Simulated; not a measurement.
# TaGe3, a composed functional: a self-consistent calculation at fixed positions

Program: an electronic-structure code (development build), plane waves with its own PAW datasets. The cell is a known structure type with other elements put in, then strained and with its atoms displaced. It was generated, and needn't be a real material.

## Input

Lengths are in Å, energies in eV and positions fractional. Keys for the starting density, mixing and convergence are left out.

```yaml
crystal:
  lattice:
    - [3.904784, -0.002102, 0.020003]
    - [-0.002102, 4.136409, 0.006226]
    - [0.020003, 0.006226, 4.069531]
  atoms:
    - { symbol: Ta, position: [0.004882, 0.985036, 0.013812] }
    - { symbol: Ge, position: [0.015045, 0.505998, 0.503267] }
    - { symbol: Ge, position: [0.453245, 0.00865, 0.469649] }
    - { symbol: Ge, position: [0.507024, 0.475592, 0.012116] }
kpoints:
  mp_grid: { grid: [5, 4, 5], shift: [0.0, 0.5, 0.5] }
magnetization:
  spin_polarized: false
scf:
  occupations: { method: cold, width: 0.0558 }
  lower_state_search: "off"
hamiltonian:
  pseudopotentials: { kind: paw }
  xc: { exchange: r2scan, correlation: pbe }
basis:
  ecutwfc: 500
```

## Result

- Free energy: -22846.6511 eV per cell, -5711.6628 eV per atom (its zero depends on the PAW datasets)
- Energy extrapolated to zero smearing: -22846.6508 eV per cell
- Valence electrons: 55
- k-points at the start of the run: 50
- Spin: not polarised

Electrons near each atom are the smooth valence density's integral over a sphere (radii in Å: Ta 1.40, Ge 1.40). The spheres may overlap, only waves up to 11 Å⁻¹ are summed, and the values aren't ionic charges.

| Atom | Electrons |
|---|---|
| Ta 1 | 11.17 |
| Ge 2 | 13.07 |
| Ge 3 | 13.21 |
| Ge 4 | 13.05 |

Long-wave Fourier components of the smooth valence density, as its integral over the cell times exp(-iG·r), in electrons:

| h k l | d, Å | Re | Im |
|---|---|---|---|
| 0 1 0 | 4.136 | -2.29 | -1.06 |
| 0 0 1 | 4.069 | -2.30 | -3.54 |
| 1 0 0 | 3.905 | -2.09 | -4.03 |
| 0 1 1 | 2.905 | -3.18 | -2.59 |
| 0 1 -1 | 2.897 | -2.87 | 1.15 |
| 1 -1 0 | 2.841 | -2.98 | -5.34 |
| 1 1 0 | 2.838 | -3.04 | 0.38 |
| 1 0 1 | 2.832 | -4.32 | 5.79 |
| 1 0 -1 | 2.803 | -3.33 | 1.70 |
| 1 1 1 | 2.338 | 28.4 | 2.30 |
| 1 -1 1 | 2.335 | 27.6 | 0.38 |
| 1 -1 -1 | 2.324 | 28.9 | -0.17 |
| 1 1 -1 | 2.318 | 28.8 | 1.68 |
| 0 2 0 | 2.068 | 25.6 | 1.55 |

This state isn't known to be the ground state.
